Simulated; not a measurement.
# O6Au4, r2SCAN: a self-consistent calculation at fixed positions

Program: an electronic-structure code (development build), plane waves with its own PAW datasets. The cell is a slab in vacuum. It was generated, and needn't be a real material.

## Input

Lengths are in Å, energies in eV and positions fractional. Keys for the starting density, mixing and convergence are left out.

```yaml
crystal:
  lattice:
    - [8.419263, 0.0, 0.0]
    - [-0.011502, -3.88893, 0.0]
    - [0.0, 0.0, 20.46519855]
  atoms:
    - { symbol: O, position: [0.898553, 0.72934, 0.4455163] }
    - { symbol: O, position: [0.409047, 0.415335, 0.45170314] }
    - { symbol: O, position: [0.815659, 0.539176, 0.58466076] }
    - { symbol: O, position: [0.592607, 0.020063, 0.52602513] }
    - { symbol: O, position: [0.134389, 0.215543, 0.52052914] }
    - { symbol: O, position: [0.291747, 0.740775, 0.58165699] }
    - { symbol: Au, position: [0.757641, 0.38974, 0.49544651] }
    - { symbol: Au, position: [0.070503, 0.397128, 0.41533924] }
    - { symbol: Au, position: [0.349096, 0.161398, 0.528497] }
    - { symbol: Au, position: [0.047418, 0.583231, 0.57873986] }
kpoints:
  mp_grid: { grid: [2, 5, 1], shift: [0.0, 0.0, 0.0] }
magnetization:
  spin_polarized: false
scf:
  occupations: { method: fermi_dirac, width: 0.017 }
  lower_state_search: "off"
hamiltonian:
  pseudopotentials: { kind: paw }
  xc: r2scan
efield:
  axis: 3
  dipole_correction: true
basis:
  ecutwfc: 500
```

## Result

- Free energy: -56041.8306 eV per cell, -5604.1831 eV per atom (its zero depends on the PAW datasets)
- Energy extrapolated to zero smearing: -56041.8192 eV per cell
- Valence electrons: 112
- k-points at the start of the run: 6
- Spin: not polarised

Electrons near each atom are the smooth valence density's integral over a sphere (radii in Å: O 0.95, Au 1.40). The spheres may overlap, only waves up to 11 Å⁻¹ are summed, and the values aren't ionic charges.

| Atom | Electrons |
|---|---|
| O 1 | 5.51 |
| O 2 | 5.43 |
| O 3 | 5.54 |
| O 4 | 5.46 |
| O 5 | 5.69 |
| O 6 | 5.51 |
| Au 7 | 17.81 |
| Au 8 | 17.63 |
| Au 9 | 18.32 |
| Au 10 | 17.91 |

Long-wave Fourier components of the smooth valence density, as the integral over the cell of the density times exp(-iG·r), in electrons:

| h k l | d, Å | Re | Im |
|---|---|---|---|
| 0 0 1 | 20.465 | -103 | 6.12 |
| 0 0 2 | 10.233 | 80.1 | -11.0 |
| 1 0 0 | 8.419 | 22.8 | -10.5 |
| 1 0 1 | 7.786 | -16.5 | 6.68 |
| 1 0 -1 | 7.786 | -20.4 | 10.5 |
| 0 0 3 | 6.822 | -49.3 | 13.9 |
| 1 0 2 | 6.501 | 2.90 | -0.19 |
| 1 0 -2 | 6.501 | 11.1 | -7.00 |
| 1 0 3 | 5.300 | 13.9 | -7.16 |
| 1 0 -3 | 5.300 | 0.87 | 1.31 |
| 0 0 4 | 5.116 | 19.4 | -14.4 |
| 1 0 4 | 4.372 | -28.8 | 13.5 |
| 1 0 -4 | 4.372 | -10.9 | 4.52 |
| 2 0 0 | 4.210 | -0.56 | 1.89 |

This state isn't known to be the ground state.
